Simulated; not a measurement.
# Cs2TeI6, r2SCAN with spin-orbit coupling: a self-consistent calculation at fixed positions

Program: an electronic-structure code (development build), plane waves with its own PAW datasets. The cell is a known structure type with other elements put in, at an estimated volume. It was generated, and needn't be a real material.

## Input

Lengths are in Å, energies in eV and positions fractional. Keys for the starting density, mixing and convergence are left out.

```yaml
crystal:
  lattice:
    - [0.0, 5.821661, 5.821661]
    - [5.821661, 0.0, 5.821661]
    - [5.821661, 5.821661, 0.0]
  atoms:
    - { symbol: Cs, position: [0.25, 0.25, 0.25] }
    - { symbol: Cs, position: [0.75, 0.75, 0.75] }
    - { symbol: Te, position: [0.0, 0.0, 0.0] }
    - { symbol: I, position: [0.76, 0.24, 0.24] }
    - { symbol: I, position: [0.24, 0.76, 0.24] }
    - { symbol: I, position: [0.24, 0.76, 0.76] }
    - { symbol: I, position: [0.76, 0.24, 0.76] }
    - { symbol: I, position: [0.24, 0.24, 0.76] }
    - { symbol: I, position: [0.76, 0.76, 0.24] }
kpoints:
  mp_grid: { grid: [3, 3, 3], shift: [0.0, 0.0, 0.0] }
magnetization:
  noncollinear: true
  spin_orbit: true
scf:
  occupations: { method: gaussian, width: 0.0154 }
hamiltonian:
  pseudopotentials: { kind: paw_fr }
  xc: r2scan
basis:
  ecutwfc: 500
```

## Result

- Free energy: -63433.5684 eV per cell, -7048.1743 eV per atom (its zero depends on the PAW datasets)
- Energy extrapolated to zero smearing: -63433.5684 eV per cell
- Valence electrons: 136
- k-points at the start of the run: 4
- Spin: spinor wavefunctions, with every site's spin moment under 0.01 μB

Electrons near each atom are the smooth valence density's integral over a sphere (radii in Å: Cs 1.40, Te 1.40, I 1.40). The spheres may overlap, only waves up to 11 Å⁻¹ are summed, and the values aren't ionic charges.

| Atom | Electrons |
|---|---|
| Cs 1 | 6.68 |
| Cs 2 | 6.68 |
| Te 3 | 14.05 |
| I 4 | 15.14 |
| I 5 | 15.14 |
| I 6 | 15.14 |
| I 7 | 15.14 |
| I 8 | 15.14 |
| I 9 | 15.14 |

Long-wave Fourier components of the smooth valence density, as its integral over the cell times exp(-iG·r), in electrons:

| h k l | d, Å | Re | Im |
|---|---|---|---|
| 0 0 1 | 6.722 | 19.6 | 0.00 |
| 0 1 0 | 6.722 | 19.6 | 0.00 |
| 1 0 0 | 6.722 | 19.6 | 0.00 |
| 1 1 1 | 6.722 | 19.6 | 0.00 |
| 0 1 1 | 5.822 | 29.9 | 0.00 |
| 1 0 1 | 5.822 | 29.9 | 0.00 |
| 1 1 0 | 5.822 | 29.9 | 0.00 |
| 1 2 1 | 4.117 | -3.94 | 0.00 |
| 2 1 1 | 4.117 | -3.94 | 0.00 |
| 0 1 -1 | 4.117 | -3.94 | 0.00 |
| 1 0 -1 | 4.117 | -3.94 | 0.00 |
| 1 1 2 | 4.117 | -3.94 | 0.00 |
| 1 -1 0 | 4.117 | -3.94 | 0.00 |
| 0 1 2 | 3.511 | 9.00 | 0.00 |

This state isn't known to be the ground state.
